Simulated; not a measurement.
# Pb2Ti2O6, r2SCAN: a self-consistent calculation at fixed positions

Program: an electronic-structure code (development build), plane waves with its own PAW datasets. The cell matches entry 2107531 of the Crystallography Open Database, at 0.965 times its volume per atom.

## Input

Lengths are in Å, energies in eV and positions fractional. Keys for the starting density, mixing and convergence are left out.

```yaml
crystal:
  lattice:
    - [3.91747481, 0.0, 3.91747481]
    - [0.0, 3.91747481, 0.0]
    - [3.91747481, 0.0, -3.91747481]
  atoms:
    - { symbol: Pb, position: [0.0, 0.0, 0.0] }
    - { symbol: Pb, position: [0.5, 0.0, 0.5] }
    - { symbol: Ti, position: [0.0, 0.5, 0.5] }
    - { symbol: Ti, position: [0.5, 0.5, 0.0] }
    - { symbol: O, position: [0.25, 0.5, 0.75] }
    - { symbol: O, position: [0.75, 0.5, 0.25] }
    - { symbol: O, position: [0.0, 0.0, 0.5] }
    - { symbol: O, position: [0.5, 0.0, 0.0] }
    - { symbol: O, position: [0.25, 0.5, 0.25] }
    - { symbol: O, position: [0.75, 0.5, 0.75] }
kpoints:
  mp_grid: { grid: [3, 5, 3], shift: [0.0, 0.5, 0.0] }
magnetization:
  spin_polarized: false
scf:
  occupations: { method: gaussian, width: 0.0105 }
hamiltonian:
  pseudopotentials: { kind: paw }
  xc: r2scan
basis:
  ecutwfc: 500
```

## Result

- Free energy: -32271.5141 eV per cell, -3227.1514 eV per atom (its zero depends on the PAW datasets)
- Energy extrapolated to zero smearing: -32271.5141 eV per cell
- Valence electrons: 88
- k-points at the start of the run: 9
- Spin: not polarised

Electrons near each atom are the smooth valence density's integral over a sphere (radii in Å: Pb 1.40, Ti 1.40, O 0.95). The spheres may overlap, only waves up to 11 Å⁻¹ are summed, and the values aren't ionic charges.

| Atom | Electrons |
|---|---|
| Pb 1 | 11.79 |
| Pb 2 | 11.79 |
| Ti 3 | 11.94 |
| Ti 4 | 11.94 |
| O 5 | 5.75 |
| O 6 | 5.75 |
| O 7 | 5.75 |
| O 8 | 5.75 |
| O 9 | 5.75 |
| O 10 | 5.75 |

Long-wave Fourier components of the smooth valence density, as its integral over the cell times exp(-iG·r), in electrons:

| h k l | d, Å | Re | Im |
|---|---|---|---|
| 1 0 1 | 3.917 | -8.69 | 0.00 |
| 0 1 0 | 3.917 | -8.70 | 0.00 |
| 1 0 -1 | 3.917 | -8.69 | 0.00 |
| 0 0 2 | 2.770 | 18.5 | 0.00 |
| 1 1 1 | 2.770 | 18.5 | 0.00 |
| 1 1 -1 | 2.770 | 18.5 | 0.00 |
| 1 -1 1 | 2.770 | 18.5 | 0.00 |
| 1 -1 -1 | 2.770 | 18.5 | 0.00 |
| 2 0 0 | 2.770 | 18.5 | 0.00 |
| 0 1 2 | 2.262 | 20.9 | 0.00 |
| 0 1 -2 | 2.262 | 20.9 | 0.00 |
| 2 1 0 | 2.262 | 20.9 | 0.00 |
| 2 -1 0 | 2.262 | 20.9 | 0.00 |
| 2 0 2 | 1.959 | 35.3 | 0.00 |

This state isn't known to be the ground state.
